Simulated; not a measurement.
# Sr2N4H8, PBE: a self-consistent calculation at fixed positions

Program: an electronic-structure code (development build), plane waves with its own PAW datasets. The cell is strained, with displaced atoms. It was generated, and needn't be a real material.

## Input

Lengths are in Å, energies in eV and positions fractional. Keys for the starting density, mixing and convergence are left out.

```yaml
crystal:
  lattice:
    - [0.049804, 5.561333, 0.051267]
    - [5.506632, 0.049804, -0.038613]
    - [2.816859, 2.754264, -5.565754]
  atoms:
    - { symbol: Sr, position: [0.00214, 0.997433, 0.999202] }
    - { symbol: Sr, position: [0.753968, 0.254504, 0.496282] }
    - { symbol: "N", position: [0.237563, 0.241565, 0.521351] }
    - { symbol: "N", position: [0.991663, 0.489509, 0.018977] }
    - { symbol: "N", position: [0.510722, 0.012483, 0.979447] }
    - { symbol: "N", position: [0.764724, 0.761677, 0.479237] }
    - { symbol: H, position: [0.857931, 0.698956, 0.60052] }
    - { symbol: H, position: [0.448545, 0.792787, 0.097325] }
    - { symbol: H, position: [0.539478, 0.70079, 0.602458] }
    - { symbol: H, position: [0.446622, 0.105009, 0.101659] }
    - { symbol: H, position: [0.892935, 0.551901, 0.899553] }
    - { symbol: H, position: [0.301192, 0.138709, 0.401256] }
    - { symbol: H, position: [0.210539, 0.550988, 0.900488] }
    - { symbol: H, position: [0.297684, 0.455022, 0.40293] }
kpoints:
  mp_grid: { grid: [4, 4, 3], shift: [0.0, 0.5, 0.0] }
magnetization:
  spin_polarized: false
scf:
  occupations: { method: fermi_dirac }
  lower_state_search: "off"
hamiltonian:
  pseudopotentials: { kind: paw }
  xc: pbe
basis:
  ecutwfc: 420
```

## Result

- Free energy: -8758.5784 eV per cell, -625.6127 eV per atom (its zero depends on the PAW datasets)
- Energy extrapolated to zero smearing: -8758.5784 eV per cell
- Valence electrons: 48
- k-points at the start of the run: 24
- Spin: not polarised

Electrons near each atom are the smooth valence density's integral over a sphere (radii in Å: Sr 1.40, N 1.02, H 0.66). The spheres may overlap, only waves up to 11 Å⁻¹ are summed, and the values aren't ionic charges.

| Atom | Electrons |
|---|---|
| Sr 1 | 8.03 |
| Sr 2 | 8.03 |
| N 3 | 5.07 |
| N 4 | 5.06 |
| N 5 | 5.07 |
| N 6 | 5.04 |
| H 7 | 0.87 |
| H 8 | 0.85 |
| H 9 | 0.77 |
| H 10 | 0.85 |
| H 11 | 0.85 |
| H 12 | 0.80 |
| H 13 | 0.81 |
| H 14 | 0.89 |

Long-wave Fourier components of the smooth valence density, as its integral over the cell times exp(-iG·r), in electrons:

| h k l | d, Å | Re | Im |
|---|---|---|---|
| 0 0 1 | 5.571 | 0.01 | -0.03 |
| 1 0 0 | 5.012 | 6.81 | 6.25 |
| 0 1 1 | 4.964 | 6.48 | 6.46 |
| 1 0 1 | 4.938 | 6.23 | -6.50 |
| 0 1 0 | 4.908 | 6.20 | -6.33 |
| 1 1 1 | 3.948 | 0.00 | 0.15 |
| 1 -1 0 | 3.877 | -0.03 | -0.17 |
| 1 1 0 | 3.226 | -6.90 | -0.05 |
| 1 -1 -1 | 3.217 | -6.84 | -0.28 |
| 1 1 2 | 3.217 | -6.92 | 0.23 |
| 1 -1 1 | 3.148 | -6.82 | 0.01 |
| 1 0 -1 | 3.115 | 4.20 | -4.71 |
| 0 1 2 | 3.099 | 4.61 | -4.54 |
| 1 0 2 | 3.062 | 4.50 | 4.51 |

This state isn't known to be the ground state.
